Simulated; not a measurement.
# Pb2Au4, PBE with spin-orbit coupling: a self-consistent calculation at fixed positions

Program: an electronic-structure code (development build), plane waves with its own PAW datasets. The cell is strained, with displaced atoms. It was generated, and needn't be a real material.

## Input

Lengths are in Å, energies in eV and positions fractional. Keys for the starting density, mixing and convergence are left out.

```yaml
crystal:
  lattice:
    - [-0.017339, 3.878473, 3.901705]
    - [3.916624, -0.037009, 3.921375]
    - [3.92472, 3.90624, -0.045105]
  atoms:
    - { symbol: Pb, position: [0.028944, 0.983864, 0.98555] }
    - { symbol: Pb, position: [0.263678, 0.267216, 0.243039] }
    - { symbol: Au, position: [0.624446, 0.621841, 0.603265] }
    - { symbol: Au, position: [0.144754, 0.586761, 0.605715] }
    - { symbol: Au, position: [0.620068, 0.689421, 0.105364] }
    - { symbol: Au, position: [0.593343, 0.138039, 0.639593] }
kpoints:
  mp_grid: { grid: [4, 4, 4], shift: [0.0, 0.0, 0.5] }
magnetization:
  noncollinear: true
  spin_orbit: true
scf:
  occupations: { method: fermi_dirac, width: 0.0351 }
hamiltonian:
  pseudopotentials: { kind: paw_fr }
  xc: pbe
basis:
  ecutwfc: 420
```

## Result

- Free energy: -76636.4241 eV per cell, -12772.7374 eV per atom (its zero depends on the PAW datasets)
- Energy extrapolated to zero smearing: -76636.4215 eV per cell
- Valence electrons: 104
- k-points at the start of the run: 32
- Spin: spinor wavefunctions, with every site's spin moment under 0.01 μB

Electrons near each atom are the smooth valence density's integral over a sphere (radii in Å: Pb 1.40, Au 1.40). The spheres may overlap, only waves up to 11 Å⁻¹ are summed, and the values aren't ionic charges.

| Atom | Electrons |
|---|---|
| Pb 1 | 12.02 |
| Pb 2 | 12.02 |
| Au 3 | 17.96 |
| Au 4 | 17.99 |
| Au 5 | 17.97 |
| Au 6 | 18.04 |

Long-wave Fourier components of the smooth valence density, as its integral over the cell times exp(-iG·r), in electrons:

| h k l | d, Å | Re | Im |
|---|---|---|---|
| 0 0 1 | 4.563 | -11.1 | 11.6 |
| 0 1 0 | 4.551 | -10.6 | 11.7 |
| 1 0 0 | 4.520 | -15.9 | 5.41 |
| 1 1 1 | 4.494 | -10.7 | -9.09 |
| 1 1 0 | 3.934 | -8.01 | 1.85 |
| 0 1 1 | 3.929 | 13.5 | 2.71 |
| 1 0 1 | 3.910 | 1.32 | -0.41 |
| 0 1 -1 | 2.796 | 15.0 | 4.48 |
| 1 0 -1 | 2.789 | 13.3 | 2.63 |
| 1 -1 0 | 2.775 | 13.5 | 3.53 |
| 1 2 1 | 2.771 | 10.1 | -3.94 |
| 1 1 2 | 2.768 | 13.4 | 1.25 |
| 2 1 1 | 2.751 | 12.9 | -5.65 |
| 1 1 -1 | 2.385 | 15.2 | -19.5 |

This state isn't known to be the ground state.
